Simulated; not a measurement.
# RbF6Nb, r2SCAN: a self-consistent calculation at fixed positions

Program: an electronic-structure code (development build), plane waves with its own PAW datasets. The cell is a known structure type with other elements put in, at an estimated volume. It was generated, and needn't be a real material.

## Input

Lengths are in Å, energies in eV and positions fractional. Keys for the starting density, mixing and convergence are left out.

```yaml
crystal:
  lattice:
    - [3.91522, 2.260455, 2.708371]
    - [-3.91522, 2.260455, 2.708371]
    - [0.0, -4.52091, 2.708371]
  atoms:
    - { symbol: Rb, position: [0.0, 0.0, 0.0] }
    - { symbol: F, position: [0.208, 0.5809, 0.3068] }
    - { symbol: F, position: [0.3068, 0.208, 0.5809] }
    - { symbol: F, position: [0.5809, 0.3068, 0.208] }
    - { symbol: F, position: [0.792, 0.4191, 0.6932] }
    - { symbol: F, position: [0.6932, 0.792, 0.4191] }
    - { symbol: F, position: [0.4191, 0.6932, 0.792] }
    - { symbol: Nb, position: [0.5, 0.5, 0.5] }
kpoints:
  mp_grid: { grid: [4, 4, 4], shift: [0.5, 0.5, 0.5] }
magnetization:
  spin_polarized: false
scf:
  occupations: { method: fermi_dirac, width: 0.0363 }
  lower_state_search: "off"
hamiltonian:
  pseudopotentials: { kind: paw }
  xc: r2scan
basis:
  ecutwfc: 500
```

## Result

- Free energy: -12709.8437 eV per cell, -1588.7305 eV per atom (its zero depends on the PAW datasets)
- Energy extrapolated to zero smearing: -12709.8437 eV per cell
- Valence electrons: 64
- k-points at the start of the run: 12
- Spin: not polarised

Electrons near each atom are the smooth valence density's integral over a sphere (radii in Å: Rb 1.40, F 0.96, Nb 1.40). The spheres may overlap, only waves up to 11 Å⁻¹ are summed, and the values aren't ionic charges.

| Atom | Electrons |
|---|---|
| Rb 1 | 7.43 |
| F 2 | 6.78 |
| F 3 | 6.78 |
| F 4 | 6.78 |
| F 5 | 6.78 |
| F 6 | 6.78 |
| F 7 | 6.78 |
| Nb 8 | 12.74 |

Long-wave Fourier components of the smooth valence density, as its integral over the cell times exp(-iG·r), in electrons:

| h k l | d, Å | Re | Im |
|---|---|---|---|
| 1 0 0 | 5.206 | -15.7 | 0.00 |
| 0 0 1 | 5.206 | -15.7 | 0.00 |
| 0 1 0 | 5.206 | -15.7 | 0.00 |
| 1 0 -1 | 3.915 | 13.2 | 0.00 |
| 1 -1 0 | 3.915 | 13.2 | 0.00 |
| 0 1 -1 | 3.915 | 13.2 | 0.00 |
| 0 1 1 | 3.485 | 12.5 | 0.00 |
| 1 0 1 | 3.485 | 12.5 | 0.00 |
| 1 1 0 | 3.485 | 12.5 | 0.00 |
| 1 1 -1 | 3.129 | -8.08 | 0.00 |
| 1 -1 1 | 3.129 | -8.08 | 0.00 |
| 1 -1 -1 | 3.129 | -8.08 | 0.00 |
| 1 1 1 | 2.708 | 23.4 | 0.00 |
| 2 0 0 | 2.603 | -2.05 | 0.00 |

This state isn't known to be the ground state.
